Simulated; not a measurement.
# Sn2Zn2S8Li4, LDA: a self-consistent calculation at fixed positions

Program: an electronic-structure code (development build), plane waves with its own PAW datasets. The cell is a known structure type with other elements put in, at an estimated volume. It was generated, and needn't be a real material.

## Input

Lengths are in Å, energies in eV and positions fractional. Keys for the starting density, mixing and convergence are left out.

```yaml
crystal:
  lattice:
    - [7.836833, 0.0, 0.0]
    - [0.0, 6.864457, 0.0]
    - [0.0, 0.0, 6.391813]
  atoms:
    - { symbol: Sn, position: [0.5, 0.16993, 0.80797] }
    - { symbol: Sn, position: [0.0, 0.83007, 0.30797] }
    - { symbol: Zn, position: [0.5, 0.84284, 0.30459] }
    - { symbol: Zn, position: [0.0, 0.15716, 0.80459] }
    - { symbol: S, position: [0.5, 0.18476, 0.1754] }
    - { symbol: S, position: [0.0, 0.81524, 0.6754] }
    - { symbol: S, position: [0.5, 0.84406, 0.6973] }
    - { symbol: S, position: [0.0, 0.15594, 0.1973] }
    - { symbol: S, position: [0.25928, 0.3368, 0.6806] }
    - { symbol: S, position: [0.24072, 0.6632, 0.1806] }
    - { symbol: S, position: [0.74072, 0.3368, 0.6806] }
    - { symbol: S, position: [0.75928, 0.6632, 0.1806] }
    - { symbol: Li, position: [0.2453, 0.3324, 0.304] }
    - { symbol: Li, position: [0.2547, 0.6676, 0.804] }
    - { symbol: Li, position: [0.7547, 0.3324, 0.304] }
    - { symbol: Li, position: [0.7453, 0.6676, 0.804] }
kpoints:
  mp_grid: { grid: [3, 3, 3], shift: [0.5, 0.0, 0.5] }
magnetization:
  spin_polarized: false
scf:
  occupations: { method: fermi_dirac, width: 0.0127 }
  lower_state_search: "off"
hamiltonian:
  pseudopotentials: { kind: paw }
  xc: lda
basis:
  ecutwfc: 420
```

## Result

- Free energy: -26027.8151 eV per cell, -1626.7384 eV per atom (its zero depends on the PAW datasets)
- Energy extrapolated to zero smearing: -26027.8151 eV per cell
- Valence electrons: 112
- k-points at the start of the run: 8
- Spin: not polarised

Electrons near each atom are the smooth valence density's integral over a sphere (radii in Å: Sn 1.40, Zn 1.40, S 1.32, Li 1.40). The spheres may overlap, only waves up to 11 Å⁻¹ are summed, and the values aren't ionic charges.

| Atom | Electrons |
|---|---|
| Sn 1 | 12.54 |
| Sn 2 | 12.54 |
| Zn 3 | 11.07 |
| Zn 4 | 11.07 |
| S 5 | 5.36 |
| S 6 | 5.36 |
| S 7 | 5.36 |
| S 8 | 5.36 |
| S 9 | 5.35 |
| S 10 | 5.35 |
| S 11 | 5.35 |
| S 12 | 5.35 |
| Li 13 | 2.97 |
| Li 14 | 2.97 |
| Li 15 | 2.97 |
| Li 16 | 2.97 |

Long-wave Fourier components of the smooth valence density, as the integral over the cell of the density times exp(-iG·r), in electrons:

| h k l | d, Å | Re | Im |
|---|---|---|---|
| 0 1 0 | 6.864 | 17.9 | 0.00 |
| 1 1 0 | 5.164 | 0.00 | 3.76 |
| 1 -1 0 | 5.164 | 0.00 | -3.76 |
| 1 0 1 | 4.953 | -1.71 | -2.93 |
| 1 0 -1 | 4.953 | -1.71 | 2.93 |
| 0 1 1 | 4.678 | 25.2 | -9.37 |
| 0 1 -1 | 4.678 | -25.2 | -9.37 |
| 1 1 1 | 4.017 | -0.06 | 0.22 |
| 1 1 -1 | 4.017 | -0.06 | -0.22 |
| 1 -1 1 | 4.017 | -0.06 | 0.22 |
| 1 -1 -1 | 4.017 | -0.06 | -0.22 |
| 2 0 0 | 3.918 | 29.7 | 0.00 |
| 0 2 0 | 3.432 | -33.6 | 0.00 |
| 2 1 0 | 3.403 | 35.1 | 0.00 |

This state isn't known to be the ground state.
